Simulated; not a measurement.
# Sn4Zr2, r2SCAN: a self-consistent calculation at fixed positions

Program: an electronic-structure code (development build), plane waves with its own PAW datasets. The cell is a known structure type with other elements put in, at an estimated volume. It was generated, and needn't be a real material.

## Input

Lengths are in Å, energies in eV and positions fractional. Keys for the starting density, mixing and convergence are left out.

```yaml
crystal:
  lattice:
    - [4.103022, 0.0, 0.0]
    - [2.051511, -8.107401, 0.0]
    - [0.0, 0.0, -4.071945]
  atoms:
    - { symbol: Sn, position: [0.75, 0.5, 0.75] }
    - { symbol: Sn, position: [0.25, 0.5, 0.25] }
    - { symbol: Zr, position: [0.106, 0.788, 0.75] }
    - { symbol: Zr, position: [0.894, 0.212, 0.25] }
    - { symbol: Sn, position: [0.441, 0.118, 0.75] }
    - { symbol: Sn, position: [0.559, 0.882, 0.25] }
kpoints:
  mp_grid: { grid: [5, 3, 5], shift: [0.0, 0.5, 0.5] }
magnetization:
  spin_polarized: false
scf:
  occupations: { method: fermi_dirac }
  lower_state_search: "off"
hamiltonian:
  pseudopotentials: { kind: paw }
  xc: r2scan
basis:
  ecutwfc: 500
```

## Result

- Free energy: -32546.9547 eV per cell, -5424.4924 eV per atom (its zero depends on the PAW datasets)
- Energy extrapolated to zero smearing: -32546.9226 eV per cell
- Valence electrons: 80
- k-points at the start of the run: 24
- Spin: not polarised

Electrons near each atom are the smooth valence density's integral over a sphere (radii in Å: Sn 1.40, Zr 1.40). The spheres may overlap, only waves up to 11 Å⁻¹ are summed, and the values aren't ionic charges.

| Atom | Electrons |
|---|---|
| Sn 1 | 12.42 |
| Sn 2 | 12.42 |
| Zr 3 | 9.99 |
| Zr 4 | 9.99 |
| Sn 5 | 12.47 |
| Sn 6 | 12.47 |

Long-wave Fourier components of the smooth valence density, as the integral over the cell of the density times exp(-iG·r), in electrons:

| h k l | d, Å | Re | Im |
|---|---|---|---|
| 0 1 0 | 8.107 | -1.68 | 0.00 |
| 0 2 0 | 4.054 | 7.95 | 0.00 |
| 1 0 0 | 3.978 | -6.47 | 0.00 |
| 1 1 0 | 3.978 | -6.47 | 0.00 |
| 0 1 1 | 3.639 | -1.13 | 0.00 |
| 0 1 -1 | 3.639 | 1.13 | 0.00 |
| 1 2 0 | 3.268 | -13.1 | 0.00 |
| 1 -1 0 | 3.268 | -13.1 | 0.00 |
| 0 2 1 | 2.873 | 10.7 | 0.00 |
| 0 2 -1 | 2.873 | -10.7 | 0.00 |
| 1 0 1 | 2.845 | -3.19 | 0.00 |
| 1 0 -1 | 2.845 | 3.19 | 0.00 |
| 1 1 1 | 2.845 | 3.19 | 0.00 |
| 1 1 -1 | 2.845 | -3.19 | 0.00 |

This state isn't known to be the ground state.
